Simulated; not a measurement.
# Be2B, PBEsol: a self-consistent calculation at fixed positions

Program: an electronic-structure code (development build), plane waves with its own PAW datasets. The cell is strained, with displaced atoms. It was generated, and needn't be a real material.

## Input

Lengths are in Å, energies in eV and positions fractional. Keys for the starting density, mixing and convergence are left out.

```yaml
crystal:
  lattice:
    - [-0.068446, 2.219982, 2.191446]
    - [2.382924, -0.094215, 2.217216]
    - [2.29098, 2.153808, -0.002272]
  atoms:
    - { symbol: Be, position: [0.247897, 0.252077, 0.245765] }
    - { symbol: Be, position: [0.752785, 0.756543, 0.742037] }
    - { symbol: B, position: [0.001195, 0.997368, 0.006142] }
kpoints:
  mp_grid: { grid: [7, 7, 7], shift: [0.5, 0.5, 0.5] }
magnetization:
  spin_polarized: false
scf:
  occupations: { method: gaussian, width: 0.2218 }
  lower_state_search: "off"
hamiltonian:
  pseudopotentials: { kind: paw }
  xc: pbesol
basis:
  ecutwfc: 420
```

## Result

- Free energy: -333.1053 eV per cell, -111.0351 eV per atom (its zero depends on the PAW datasets)
- Energy extrapolated to zero smearing: -333.0956 eV per cell
- Valence electrons: 7
- k-points at the start of the run: 172
- Spin: not polarised

Electrons near each atom are the smooth valence density's integral over a sphere (radii in Å: Be 1.31, B 1.15). The spheres may overlap, only waves up to 11 Å⁻¹ are summed, and the values aren't ionic charges.

| Atom | Electrons |
|---|---|
| Be 1 | 2.66 |
| Be 2 | 2.67 |
| B 3 | 3.14 |

Long-wave Fourier components of the smooth valence density, as its integral over the cell times exp(-iG·r), in electrons:

| h k l | d, Å | Re | Im |
|---|---|---|---|
| 0 1 0 | 2.696 | 1.24 | 0.02 |
| 1 0 0 | 2.655 | 1.20 | -0.01 |
| 0 0 1 | 2.560 | 1.05 | -0.05 |
| 1 1 1 | 2.555 | 1.04 | -0.04 |
| 0 1 1 | 2.367 | 0.35 | -0.03 |
| 1 0 1 | 2.230 | 0.38 | -0.06 |
| 1 1 0 | 2.205 | 0.38 | 0.02 |
| 1 -1 0 | 1.682 | 0.11 | -0.01 |
| 1 1 2 | 1.569 | -0.05 | -0.01 |
| 0 2 1 | 1.444 | -0.04 | -0.01 |
| 1 -1 -1 | 1.432 | -0.04 | 0.01 |
| 1 2 2 | 1.385 | -0.07 | 0.00 |
| 1 -1 1 | 1.381 | -0.03 | -0.01 |
| 0 1 2 | 1.381 | -0.07 | 0.00 |

This state isn't known to be the ground state.
